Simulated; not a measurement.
# Cs2Au2Cl6, HSE06: a self-consistent calculation at fixed positions

Program: an electronic-structure code (development build), plane waves with its own PAW datasets. The cell matches entry 1510091 of the Crystallography Open Database, at 1.298 times its volume per atom.

## Input

Lengths are in Å, energies in eV and positions fractional. Keys for the starting density, mixing and convergence are left out.

```yaml
crystal:
  lattice:
    - [0.0, 5.202923, 5.202923]
    - [5.202923, 0.0, 5.202923]
    - [5.202923, 5.202923, 0.0]
  atoms:
    - { symbol: Cs, position: [0.25, 0.25, 0.25] }
    - { symbol: Cs, position: [0.75, 0.75, 0.75] }
    - { symbol: Au, position: [0.0, 0.0, 0.0] }
    - { symbol: Au, position: [0.5, 0.5, 0.5] }
    - { symbol: Cl, position: [0.76, 0.24, 0.24] }
    - { symbol: Cl, position: [0.24, 0.76, 0.76] }
    - { symbol: Cl, position: [0.24, 0.76, 0.24] }
    - { symbol: Cl, position: [0.76, 0.24, 0.76] }
    - { symbol: Cl, position: [0.24, 0.24, 0.76] }
    - { symbol: Cl, position: [0.76, 0.76, 0.24] }
kpoints:
  mp_grid: { grid: [2, 2, 2], shift: [0, 0, 0] }
magnetization:
  spin_polarized: false
scf:
  occupations: { method: cold, width: 0.1009 }
hamiltonian:
  pseudopotentials: { kind: paw }
  xc: hse06
basis:
  ecutwfc: 420
```

## Result

The hybrid ran on the mesh above. Its free energy and density were then corrected to a 3×3×3 mesh, by adding the change that a PBE run showed between the two meshes.

- Free energy: -44146.0883 eV per cell, -4414.6088 eV per atom (its zero depends on the PAW datasets)
- Valence electrons: 98
- k-points at the start of the run: 3
- Spin: not polarised

Electrons near each atom are the smooth valence density's integral over a sphere (radii in Å: Cs 1.40, Au 1.40, Cl 1.28). The spheres may overlap, only waves up to 11 Å⁻¹ are summed, and the values aren't ionic charges.

| Atom | Electrons |
|---|---|
| Cs 1 | 6.68 |
| Cs 2 | 6.68 |
| Au 3 | 17.76 |
| Au 4 | 17.57 |
| Cl 5 | 6.20 |
| Cl 6 | 6.20 |
| Cl 7 | 6.20 |
| Cl 8 | 6.20 |
| Cl 9 | 6.20 |
| Cl 10 | 6.20 |

Long-wave Fourier components of the smooth valence density, as the integral over the cell of the density times exp(-iG·r), in electrons:

| h k l | d, Å | Re | Im |
|---|---|---|---|
| 0 0 1 | 6.008 | 2.18 | 0.00 |
| 0 1 0 | 6.008 | 2.18 | 0.00 |
| 1 0 0 | 6.008 | 2.18 | 0.00 |
| 1 1 1 | 6.008 | 2.18 | 0.00 |
| 0 1 1 | 5.203 | 31.0 | 0.00 |
| 1 0 1 | 5.203 | 31.0 | 0.00 |
| 1 1 0 | 5.203 | 31.0 | 0.00 |
| 0 1 -1 | 3.679 | 26.6 | 0.00 |
| 1 0 -1 | 3.679 | 26.6 | 0.00 |
| 1 1 2 | 3.679 | 26.6 | 0.00 |
| 1 2 1 | 3.679 | 26.6 | 0.00 |
| 1 -1 0 | 3.679 | 26.6 | 0.00 |
| 2 1 1 | 3.679 | 26.6 | 0.00 |
| 0 1 2 | 3.138 | -0.55 | 0.00 |

This state isn't known to be the ground state.
